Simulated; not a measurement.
# Nb4Ni2Se10, r2SCAN: a self-consistent calculation at fixed positions

Program: an electronic-structure code (development build), plane waves with its own PAW datasets. The cell is a known structure type with other elements put in, at an estimated volume. It was generated, and needn't be a real material.

## Input

Lengths are in Å, energies in eV and positions fractional. Keys for the starting density, mixing and convergence are left out.

```yaml
crystal:
  lattice:
    - [3.440767, 0.0, 0.0]
    - [0.0, 5.855411, 0.0]
    - [-0.143647, 0.0, 15.528343]
  atoms:
    - { symbol: Nb, position: [0.7559, 0.5182, 0.88681] }
    - { symbol: Nb, position: [0.7441, 0.5182, 0.61319] }
    - { symbol: Nb, position: [0.2441, 0.4818, 0.11319] }
    - { symbol: Nb, position: [0.2559, 0.4818, 0.38681] }
    - { symbol: Ni, position: [0.25, 0.533, 0.75] }
    - { symbol: Ni, position: [0.75, 0.467, 0.25] }
    - { symbol: Se, position: [0.2441, 0.257, 0.96328] }
    - { symbol: Se, position: [0.2559, 0.257, 0.53672] }
    - { symbol: Se, position: [0.7559, 0.743, 0.03672] }
    - { symbol: Se, position: [0.7441, 0.743, 0.46328] }
    - { symbol: Se, position: [0.2465, 0.818, 0.85148] }
    - { symbol: Se, position: [0.2535, 0.818, 0.64852] }
    - { symbol: Se, position: [0.7535, 0.182, 0.14852] }
    - { symbol: Se, position: [0.7465, 0.182, 0.35148] }
    - { symbol: Se, position: [0.75, 0.259, 0.75] }
    - { symbol: Se, position: [0.25, 0.741, 0.25] }
kpoints:
  mp_grid: { grid: [5, 3, 2], shift: [0.0, 0.0, 0.5] }
magnetization:
  spin_polarized: false
scf:
  occupations: { method: fermi_dirac }
  lower_state_search: "off"
hamiltonian:
  pseudopotentials: { kind: paw }
  xc: r2scan
basis:
  ecutwfc: 500
```

## Result

- Free energy: -84739.1874 eV per cell, -5296.1992 eV per atom (its zero depends on the PAW datasets)
- Energy extrapolated to zero smearing: -84739.1163 eV per cell
- Valence electrons: 248
- k-points at the start of the run: 10
- Spin: not polarised

Electrons near each atom are the smooth valence density's integral over a sphere (radii in Å: Nb 1.40, Ni 1.38, Se 1.40). The spheres may overlap, only waves up to 11 Å⁻¹ are summed, and the values aren't ionic charges.

| Atom | Electrons |
|---|---|
| Nb 1 | 11.45 |
| Nb 2 | 11.45 |
| Nb 3 | 11.45 |
| Nb 4 | 11.45 |
| Ni 5 | 18.21 |
| Ni 6 | 18.21 |
| Se 7 | 15.18 |
| Se 8 | 15.18 |
| Se 9 | 15.18 |
| Se 10 | 15.18 |
| Se 11 | 15.23 |
| Se 12 | 15.23 |
| Se 13 | 15.23 |
| Se 14 | 15.23 |
| Se 15 | 15.19 |
| Se 16 | 15.19 |

Long-wave Fourier components of the smooth valence density, as its integral over the cell times exp(-iG·r), in electrons:

| h k l | d, Å | Re | Im |
|---|---|---|---|
| 0 0 2 | 7.764 | -21.2 | 0.00 |
| 0 1 0 | 5.855 | -55.2 | 0.00 |
| 0 1 1 | 5.479 | -10.1 | 0.00 |
| 0 1 -1 | 5.479 | 10.1 | 0.00 |
| 0 1 2 | 4.675 | 18.4 | 0.00 |
| 0 1 -2 | 4.675 | 18.4 | 0.00 |
| 0 0 4 | 3.882 | 11.2 | 0.00 |
| 0 1 3 | 3.878 | -5.34 | 0.00 |
| 0 1 -3 | 3.878 | 5.34 | 0.00 |
| 1 0 -1 | 3.366 | -30.6 | 0.00 |
| 1 0 1 | 3.353 | 36.9 | 0.00 |
| 0 1 4 | 3.236 | -18.1 | 0.00 |
| 0 1 -4 | 3.236 | -18.1 | 0.00 |
| 1 1 0 | 2.966 | 20.1 | 0.00 |

This state isn't known to be the ground state.
